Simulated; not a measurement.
# CuAs2K4, a composed functional: a self-consistent calculation at fixed positions

Program: an electronic-structure code (development build), plane waves with its own PAW datasets. The cell is a known structure type with other elements put in, at an estimated volume. It was generated, and needn't be a real material.

## Input

Lengths are in Å, energies in eV and positions fractional. Keys for the starting density, mixing and convergence are left out.

```yaml
crystal:
  lattice:
    - [2.832906, 4.906732, 0.0]
    - [-2.832906, 4.906732, 0.0]
    - [-2.832906, 1.635574, 9.076309]
  atoms:
    - { symbol: Cu, position: [0.0, 0.0, 0.0] }
    - { symbol: As, position: [0.08893, 0.82214, 0.26679] }
    - { symbol: As, position: [0.91107, 0.17786, 0.73321] }
    - { symbol: K, position: [0.3879, 0.2242, 0.1637] }
    - { symbol: K, position: [0.6121, 0.7758, 0.8363] }
    - { symbol: K, position: [0.20832, 0.58336, 0.62496] }
    - { symbol: K, position: [0.79168, 0.41664, 0.37504] }
kpoints:
  mp_grid: { grid: [3, 3, 1], shift: [0, 0, 0] }
magnetization:
  spin_polarized: false
scf:
  occupations: { method: fermi_dirac, width: 0.0994 }
hamiltonian:
  pseudopotentials: { kind: paw }
  xc:
    exchange: pbe
    correlation: pbe
    exx: [{ coeff: 0.165, omega: 0.632 }, { coeff: 0.05 }]
basis:
  ecutwfc: 420
```

## Result

The hybrid ran on the mesh above. Its free energy and density were then corrected to a 4×4×2 mesh, by adding the change that a PBE run showed between the two meshes.

- Free energy: -22493.6176 eV per cell, -3213.3739 eV per atom (its zero depends on the PAW datasets)
- Valence electrons: 85
- k-points at the start of the run: 4
- Spin: not polarised

Electrons near each atom are the smooth valence density's integral over a sphere (radii in Å: Cu 1.40, As 1.40, K 1.40). The spheres may overlap, only waves up to 11 Å⁻¹ are summed, and the values aren't ionic charges.

| Atom | Electrons |
|---|---|
| Cu 1 | 18.37 |
| As 2 | 13.94 |
| As 3 | 13.94 |
| K 4 | 7.83 |
| K 5 | 7.83 |
| K 6 | 7.84 |
| K 7 | 7.84 |

Long-wave Fourier components of the smooth valence density, as its integral over the cell times exp(-iG·r), in electrons:

| h k l | d, Å | Re | Im |
|---|---|---|---|
| 0 0 1 | 9.076 | 12.2 | 0.00 |
| 1 0 0 | 4.829 | 32.0 | 0.00 |
| 0 1 1 | 4.829 | 32.0 | 0.00 |
| 1 1 0 | 4.829 | 32.0 | 0.00 |
| 0 1 0 | 4.616 | 18.5 | 0.00 |
| 1 0 -1 | 4.616 | 18.5 | 0.00 |
| 1 1 1 | 4.616 | 18.5 | 0.00 |
| 0 0 2 | 4.538 | -14.1 | 0.00 |
| 0 1 2 | 3.981 | -4.05 | 0.00 |
| 1 0 1 | 3.981 | -4.05 | 0.00 |
| 1 1 -1 | 3.981 | -4.05 | 0.00 |
| 1 0 -2 | 3.645 | 16.7 | 0.00 |
| 0 1 -1 | 3.645 | 16.7 | 0.00 |
| 1 1 2 | 3.645 | 16.7 | 0.00 |

This state isn't known to be the ground state.
